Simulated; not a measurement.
# Co2N2, PBE: a self-consistent calculation at fixed positions

Program: an electronic-structure code (development build), plane waves with its own PAW datasets. The cell is a known structure type with other elements put in, at an estimated volume. It was generated, and needn't be a real material.

## Input

Lengths are in Å, energies in eV and positions fractional. Keys for the starting density, mixing and convergence are left out.

```yaml
crystal:
  lattice:
    - [2.05810369, 2.05810369, 0.0]
    - [-2.05810369, 2.05810369, 0.0]
    - [0.0, 0.0, 4.11620739]
  atoms:
    - { symbol: Co, position: [0.0, 0.0, 0.0], spin: -3.0 }
    - { symbol: Co, position: [0.5, 0.5, 0.5], spin: 3.0 }
    - { symbol: "N", position: [0.0, 0.0, 0.5] }
    - { symbol: "N", position: [0.5, 0.5, 0.0] }
kpoints:
  mp_grid: { grid: [6, 6, 5], shift: [0.0, 0.0, 0.5] }
magnetization:
  spin_polarized: true
scf:
  occupations: { method: fermi_dirac }
hamiltonian:
  pseudopotentials: { kind: paw }
  xc: pbe
basis:
  ecutwfc: 420
```

## Result

- Free energy: -11018.1958 eV per cell, -2754.5490 eV per atom (its zero depends on the PAW datasets)
- Valence electrons: 44
- Spin: collinear
- Total spin moment of the cell: about 0.0 μB

Electrons near each atom are the smooth valence density's integral over a sphere (radii in Å: Co 1.39, N 1.02). The spheres may overlap, only waves up to 11 Å⁻¹ are summed, and the values aren't ionic charges. The spin moments are the program's own, from other spheres that don't overlap.

| Atom | Electrons | Spin moment, μB |
|---|---|---|
| Co 1 | 17.14 | -0.52 |
| Co 2 | 17.14 | 0.52 |
| N 3 | 4.87 | -0.01 |
| N 4 | 4.87 | 0.01 |

Long-wave Fourier components of the smooth valence density, as its integral over the cell times exp(-iG·r), in electrons:

| h k l | d, Å | Re | Im |
|---|---|---|---|
| 0 1 1 | 2.377 | 16.6 | 0.00 |
| 0 1 -1 | 2.377 | 16.6 | 0.00 |
| 1 0 1 | 2.377 | 16.6 | 0.00 |
| 1 0 -1 | 2.377 | 16.6 | 0.00 |
| 0 0 2 | 2.058 | 23.8 | 0.00 |
| 1 1 0 | 2.058 | 23.8 | 0.00 |
| 1 -1 0 | 2.058 | 23.8 | 0.00 |
| 1 1 2 | 1.455 | 15.5 | 0.00 |
| 1 1 -2 | 1.455 | 15.5 | 0.00 |
| 1 -1 2 | 1.455 | 15.5 | 0.00 |
| 1 -1 -2 | 1.455 | 15.5 | 0.00 |
| 0 2 0 | 1.455 | 15.5 | 0.00 |
| 2 0 0 | 1.455 | 15.5 | 0.00 |
| 0 1 3 | 1.241 | 9.70 | 0.00 |

This state isn't known to be the ground state.
